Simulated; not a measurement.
# K2I2, a composed functional: a self-consistent calculation at fixed positions

Program: an electronic-structure code (development build), plane waves with its own PAW datasets. The cell is strained, with displaced atoms. It was generated, and needn't be a real material.

## Input

Lengths are in Å, energies in eV and positions fractional. Keys for the starting density, mixing and convergence are left out.

```yaml
crystal:
  lattice:
    - [-3.610065, 7.253372, 3.660199]
    - [3.648888, 0.030241, 3.638541]
    - [3.669998, 3.652087, 0.00913]
  atoms:
    - { symbol: K, position: [0.01819, 0.983919, 0.084905] }
    - { symbol: K, position: [0.476816, 0.405184, 0.039793] }
    - { symbol: I, position: [0.213367, 0.745015, 0.551912] }
    - { symbol: I, position: [0.724361, 0.221645, 0.53017] }
kpoints:
  mp_grid: { grid: [2, 4, 4], shift: [0.0, 0.5, 0.5] }
magnetization:
  spin_polarized: false
scf:
  occupations: { method: fermi_dirac, width: 0.0687 }
  lower_state_search: "off"
hamiltonian:
  pseudopotentials: { kind: paw }
  xc: { exchange: slater, correlation: lyp }
basis:
  ecutwfc: 420
```

## Result

- Free energy: -17541.1052 eV per cell, -4385.2763 eV per atom (its zero depends on the PAW datasets)
- Energy extrapolated to zero smearing: -17541.1052 eV per cell
- Valence electrons: 52
- k-points at the start of the run: 16
- Spin: not polarised

Electrons near each atom are the smooth valence density's integral over a sphere (radii in Å: K 1.40, I 1.40). The spheres may overlap, only waves up to 11 Å⁻¹ are summed, and the values aren't ionic charges.

| Atom | Electrons |
|---|---|
| K 1 | 7.81 |
| K 2 | 7.79 |
| I 3 | 15.11 |
| I 4 | 15.08 |

Long-wave Fourier components of the smooth valence density, as its integral over the cell times exp(-iG·r), in electrons:

| h k l | d, Å | Re | Im |
|---|---|---|---|
| 1 0 0 | 8.392 | 1.10 | -1.81 |
| 0 1 1 | 4.413 | -3.89 | -4.38 |
| 1 0 1 | 4.390 | -0.40 | -3.29 |
| 0 1 0 | 4.378 | 3.01 | -2.78 |
| 1 1 1 | 4.226 | -14.5 | -1.40 |
| 0 0 1 | 4.212 | -13.1 | 1.71 |
| 2 0 0 | 4.196 | -11.4 | -9.39 |
| 1 -1 0 | 4.179 | -13.4 | -6.45 |
| 1 -1 -1 | 3.650 | 33.0 | 8.59 |
| 1 1 0 | 3.639 | 32.5 | 10.8 |
| 2 0 1 | 3.632 | 33.3 | -0.64 |
| 2 1 1 | 3.351 | 1.49 | -6.30 |
| 1 0 -1 | 3.348 | -2.08 | -0.85 |
| 2 -1 0 | 3.320 | -3.04 | -1.00 |

This state isn't known to be the ground state.
